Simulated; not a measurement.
# K4Zr2I, r2SCAN: a self-consistent calculation at fixed positions

Program: an electronic-structure code (development build), plane waves with its own PAW datasets. The cell is a crystal's, with a point defect. It was generated, and needn't be a real material.

## Input

Lengths are in Å, energies in eV and positions fractional. Keys for the starting density, mixing and convergence are left out.

```yaml
crystal:
  lattice:
    - [3.587781, 6.168166, 0.001468]
    - [3.602649, -6.176759, -0.004823]
    - [0.003537, -0.003834, -7.552704]
  atoms:
    - { symbol: K, position: [0.652442, 0.290007, 0.738854] }
    - { symbol: K, position: [0.289136, 0.67477, 0.239574] }
    - { symbol: Zr, position: [0.298729, 0.617404, 0.723033] }
    - { symbol: Zr, position: [0.717173, 0.384946, 0.266215] }
    - { symbol: K, position: [0.021159, 0.999372, 0.039566] }
    - { symbol: K, position: [0.967618, 0.987142, 0.483714] }
    - { symbol: I, position: [0.61657, 0.586757, 0.013559] }
kpoints:
  mp_grid: { grid: [3, 3, 3], shift: [0.5, 0.0, 0.5] }
magnetization:
  spin_polarized: false
scf:
  occupations: { method: fermi_dirac }
  lower_state_search: "off"
hamiltonian:
  pseudopotentials: { kind: paw }
  xc: r2scan
basis:
  ecutwfc: 500
```

## Result

- Free energy: -22081.0519 eV per cell, -3154.4360 eV per atom (its zero depends on the PAW datasets)
- Energy extrapolated to zero smearing: -22080.8035 eV per cell
- Valence electrons: 77
- k-points at the start of the run: 14
- Spin: not polarised

Electrons near each atom are the smooth valence density's integral over a sphere (radii in Å: K 1.40, Zr 1.40, I 1.40). The spheres may overlap, only waves up to 11 Å⁻¹ are summed, and the values aren't ionic charges.

| Atom | Electrons |
|---|---|
| K 1 | 7.85 |
| K 2 | 7.85 |
| Zr 3 | 9.72 |
| Zr 4 | 9.85 |
| K 5 | 7.86 |
| K 6 | 7.81 |
| I 7 | 15.24 |

Long-wave Fourier components of the smooth valence density, as its integral over the cell times exp(-iG·r), in electrons:

| h k l | d, Å | Re | Im |
|---|---|---|---|
| 0 0 1 | 7.553 | 12.2 | -4.19 |
| 0 1 0 | 6.220 | -17.7 | 7.81 |
| 1 0 0 | 6.207 | -7.30 | 9.52 |
| 1 -1 0 | 6.172 | 9.68 | -3.25 |
| 0 1 1 | 4.804 | -8.13 | 7.14 |
| 0 1 -1 | 4.798 | -11.9 | 6.70 |
| 1 0 1 | 4.796 | -4.13 | 1.99 |
| 1 0 -1 | 4.795 | -14.5 | 11.1 |
| 1 -1 -1 | 4.782 | 19.9 | -2.05 |
| 1 -1 1 | 4.777 | 8.01 | -6.15 |
| 0 0 2 | 3.776 | -2.69 | -6.27 |
| 1 1 0 | 3.595 | 37.1 | -7.64 |
| 1 -2 0 | 3.575 | 23.8 | -5.43 |
| 2 -1 0 | 3.568 | 27.8 | 11.1 |

This state isn't known to be the ground state.
